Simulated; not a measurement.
# Bi2Fe2O6, r2SCAN: a self-consistent calculation at fixed positions

Program: an electronic-structure code (development build), plane waves with its own PAW datasets. The cell matches entry 2102909 of the Crystallography Open Database, at 0.964 times its volume per atom.

## Input

Lengths are in Å, energies in eV and positions fractional. Keys for the starting density, mixing and convergence are left out.

```yaml
crystal:
  lattice:
    - [2.75573503, 1.5910277, 4.5672978]
    - [-2.75573503, 1.5910277, 4.5672978]
    - [0.0, -3.18204553, 4.5672978]
  atoms:
    - { symbol: Bi, position: [0.0, 0.0, 0.0] }
    - { symbol: Bi, position: [0.5, 0.5, 0.5] }
    - { symbol: Fe, position: [0.22021, 0.22021, 0.22021] }
    - { symbol: Fe, position: [0.72021, 0.72021, 0.72021] }
    - { symbol: O, position: [0.39873, 0.52303, 0.93373] }
    - { symbol: O, position: [0.93373, 0.39873, 0.52303] }
    - { symbol: O, position: [0.52303, 0.93373, 0.39873] }
    - { symbol: O, position: [0.43373, 0.02303, 0.89873] }
    - { symbol: O, position: [0.02303, 0.89873, 0.43373] }
    - { symbol: O, position: [0.89873, 0.43373, 0.02303] }
kpoints:
  mp_grid: { grid: [4, 4, 4], shift: [0.0, 0.0, 0.0] }
magnetization:
  spin_polarized: false
scf:
  occupations: { method: tetrahedron }
  lower_state_search: "off"
hamiltonian:
  pseudopotentials: { kind: paw }
  xc: r2scan
basis:
  ecutwfc: 500
```

## Result

- Free energy: -37201.0919 eV per cell, -3720.1092 eV per atom (its zero depends on the PAW datasets)
- Valence electrons: 98
- k-points at the start of the run: 13
- Spin: not polarised

Electrons near each atom are the smooth valence density's integral over a sphere (radii in Å: Bi 1.40, Fe 1.40, O 0.95). The spheres may overlap, only waves up to 11 Å⁻¹ are summed, and the values aren't ionic charges.

| Atom | Electrons |
|---|---|
| Bi 1 | 12.66 |
| Bi 2 | 12.66 |
| Fe 3 | 16.26 |
| Fe 4 | 16.26 |
| O 5 | 5.70 |
| O 6 | 5.70 |
| O 7 | 5.70 |
| O 8 | 5.70 |
| O 9 | 5.70 |
| O 10 | 5.70 |

Long-wave Fourier components of the smooth valence density, as its integral over the cell times exp(-iG·r), in electrons:

| h k l | d, Å | Re | Im |
|---|---|---|---|
| 1 0 1 | 3.916 | -10.1 | -16.1 |
| 1 1 0 | 3.916 | -10.1 | -16.1 |
| 0 1 1 | 3.916 | -10.1 | -16.1 |
| 1 1 2 | 2.783 | 26.0 | 8.71 |
| 1 2 1 | 2.783 | 26.0 | 8.71 |
| 2 1 1 | 2.783 | 26.0 | 8.71 |
| 0 1 -1 | 2.756 | 26.4 | 0.00 |
| 1 0 -1 | 2.756 | 26.4 | 0.00 |
| 1 -1 0 | 2.756 | 26.4 | 0.00 |
| 0 2 1 | 2.360 | 8.53 | -6.58 |
| 1 0 2 | 2.360 | 8.53 | -6.58 |
| 1 2 0 | 2.360 | -8.53 | 6.58 |
| 2 0 1 | 2.360 | -8.53 | 6.58 |
| 2 1 0 | 2.360 | 8.53 | -6.58 |

This state isn't known to be the ground state.
